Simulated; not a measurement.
# O2C2N4H7, r2SCAN: a self-consistent calculation at fixed positions

Program: an electronic-structure code (development build), plane waves with its own PAW datasets. The cell is a crystal's, with a point defect. It was generated, and needn't be a real material.

## Input

Lengths are in Å, energies in eV and positions fractional. Keys for the starting density, mixing and convergence are left out.

```yaml
crystal:
  lattice:
    - [5.500515, -0.148158, 0.126094]
    - [-0.148158, 5.766141, -0.011039]
    - [0.106274, -0.009304, 4.838192]
  atoms:
    - { symbol: O, position: [0.506078, 0.987035, 0.386939] }
    - { symbol: O, position: [0.029713, 0.475193, 0.599807] }
    - { symbol: C, position: [0.50642, 0.019477, 0.656239] }
    - { symbol: C, position: [0.978052, 0.500545, 0.357183] }
    - { symbol: "N", position: [0.661719, 0.845133, 0.815786] }
    - { symbol: "N", position: [0.861899, 0.357729, 0.191757] }
    - { symbol: "N", position: [0.371234, 0.137661, 0.81684] }
    - { symbol: "N", position: [0.15675, 0.647329, 0.178513] }
    - { symbol: H, position: [0.779669, 0.762814, 0.703591] }
    - { symbol: H, position: [0.719838, 0.246593, 0.277326] }
    - { symbol: H, position: [0.235375, 0.266415, 0.744514] }
    - { symbol: H, position: [0.241038, 0.758959, 0.265721] }
    - { symbol: H, position: [0.887987, 0.39912, 0.935451] }
    - { symbol: H, position: [0.398167, 0.100988, 0.079988] }
    - { symbol: H, position: [0.100182, 0.611704, 0.922544] }
kpoints:
  mp_grid: { grid: [4, 3, 4], shift: [0.5, 0.0, 0.5] }
magnetization:
  spin_polarized: false
scf:
  occupations: { method: fermi_dirac }
  lower_state_search: "off"
hamiltonian:
  pseudopotentials: { kind: paw }
  xc: r2scan
basis:
  ecutwfc: 500
```

## Result

- Free energy: -3285.6967 eV per cell, -219.0464 eV per atom (its zero depends on the PAW datasets)
- Energy extrapolated to zero smearing: -3285.6133 eV per cell
- Valence electrons: 47
- k-points at the start of the run: 24
- Spin: not polarised

Electrons near each atom are the smooth valence density's integral over a sphere (radii in Å: O 0.95, C 1.06, N 1.02, H 0.66). The spheres may overlap, only waves up to 11 Å⁻¹ are summed, and the values aren't ionic charges.

| Atom | Electrons |
|---|---|
| O 1 | 5.86 |
| O 2 | 6.03 |
| C 3 | 5.12 |
| C 4 | 5.46 |
| N 5 | 4.96 |
| N 6 | 5.46 |
| N 7 | 5.40 |
| N 8 | 5.32 |
| H 9 | 1.06 |
| H 10 | 0.87 |
| H 11 | 0.72 |
| H 12 | 1.22 |
| H 13 | 0.60 |
| H 14 | 0.55 |
| H 15 | 0.58 |

Long-wave Fourier components of the smooth valence density, as its integral over the cell times exp(-iG·r), in electrons:

| h k l | d, Å | Re | Im |
|---|---|---|---|
| 0 1 0 | 5.760 | -0.58 | -0.65 |
| 1 0 0 | 5.491 | 0.45 | -0.39 |
| 0 0 1 | 4.835 | -3.30 | -0.18 |
| 1 -1 0 | 4.083 | -22.8 | 1.08 |
| 1 1 0 | 3.874 | -22.0 | 0.59 |
| 1 0 1 | 3.712 | 0.06 | -5.98 |
| 0 1 -1 | 3.707 | -0.66 | -5.45 |
| 0 1 1 | 3.699 | 0.51 | 6.45 |
| 1 0 -1 | 3.551 | -0.15 | 5.25 |
| 1 -1 1 | 3.174 | 5.95 | 8.41 |
| 1 1 1 | 3.069 | 5.55 | -9.50 |
| 1 -1 -1 | 3.067 | 6.59 | -11.9 |
| 1 1 -1 | 2.980 | 7.99 | 9.79 |
| 0 2 0 | 2.880 | 7.23 | 1.14 |

This state isn't known to be the ground state.
